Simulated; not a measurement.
# SnO2C2F5H3, a composed functional: a self-consistent calculation at fixed positions

Program: an electronic-structure code (development build), plane waves with its own PAW datasets. The system is an isolated atom, molecule or cluster in a periodic box.

## Input

Lengths are in Å, energies in eV and positions fractional. Keys for the starting density, mixing and convergence are left out.

```yaml
crystal:
  lattice:
    - [16.538497, 0.0, 0.0]
    - [0.0, 14.939262, 0.0]
    - [0.0, 0.0, 14.495825]
  atoms:
    - { symbol: Sn, position: [0.606902492, 0.549599506, 0.555915051] }
    - { symbol: O, position: [0.562738607, 0.458165531, 0.462200649] }
    - { symbol: C, position: [0.480454352, 0.472588061, 0.449807816] }
    - { symbol: C, position: [0.430380445, 0.414983984, 0.51426075] }
    - { symbol: O, position: [0.351498106, 0.397716192, 0.479897834] }
    - { symbol: F, position: [0.683288622, 0.491397814, 0.638659412] }
    - { symbol: H, position: [0.529381098, 0.591784138, 0.618717514] }
    - { symbol: F, position: [0.660616851, 0.649384941, 0.489794597] }
    - { symbol: F, position: [0.460623021, 0.450171618, 0.361340588] }
    - { symbol: H, position: [0.461596832, 0.54239713, 0.456790757] }
    - { symbol: H, position: [0.459828674, 0.350615059, 0.521742386] }
    - { symbol: F, position: [0.425018539, 0.453373017, 0.596598434] }
    - { symbol: F, position: [0.316711378, 0.469530342, 0.477122957] }
kpoints:
  mp_grid: { grid: [1, 1, 1], shift: [0.0, 0.0, 0.0] }
magnetization:
  spin_polarized: false
scf:
  occupations: { method: fermi_dirac }
  lower_state_search: "off"
hamiltonian:
  pseudopotentials: { kind: paw }
  xc:
    exchange: { pbe: { weight: 1.0, kappa: 0.848, mu: 0.254 } }
    correlation: { pbe: { weight: 1.0, beta: 0.0425 } }
basis:
  ecutwfc: 420
```

## Result

- Free energy: -11823.9416 eV per cell, -909.5340 eV per atom (its zero depends on the PAW datasets)
- Energy extrapolated to zero smearing: -11823.9416 eV per cell
- Valence electrons: 72
- k-points at the start of the run: 1
- Spin: not polarised

Electrons near each atom are the smooth valence density's integral over a sphere (radii in Å: Sn 1.40, O 0.95, C 1.06, F 0.96, H 0.66). The spheres may overlap, only waves up to 11 Å⁻¹ are summed, and the values aren't ionic charges.

| Atom | Electrons |
|---|---|
| Sn 1 | 12.51 |
| O 2 | 5.82 |
| C 3 | 5.20 |
| C 4 | 5.29 |
| O 5 | 6.31 |
| F 6 | 6.67 |
| H 7 | 0.65 |
| F 8 | 6.65 |
| F 9 | 6.83 |
| H 10 | 0.90 |
| H 11 | 0.90 |
| F 12 | 6.88 |
| F 13 | 7.12 |

Long-wave Fourier components of the smooth valence density, as its integral over the cell times exp(-iG·r), in electrons:

| h k l | d, Å | Re | Im |
|---|---|---|---|
| 1 0 0 | 16.538 | -52.1 | 4.66 |
| 0 1 0 | 14.939 | -63.9 | -3.87 |
| 0 0 1 | 14.496 | -62.8 | 4.59 |
| 1 1 0 | 11.086 | 33.7 | 1.14 |
| 1 -1 0 | 11.086 | 59.5 | -7.49 |
| 1 0 1 | 10.901 | 37.4 | -4.18 |
| 1 0 -1 | 10.901 | 53.2 | -1.67 |
| 0 1 1 | 10.403 | 52.8 | -1.80 |
| 0 1 -1 | 10.403 | 57.6 | 7.42 |
| 1 1 1 | 8.806 | -18.1 | -0.77 |
| 1 1 -1 | 8.806 | -37.8 | -3.03 |
| 1 -1 1 | 8.806 | -47.0 | 6.17 |
| 1 -1 -1 | 8.806 | -58.0 | 3.50 |
| 2 0 0 | 8.269 | 11.3 | -4.20 |

This state isn't known to be the ground state.
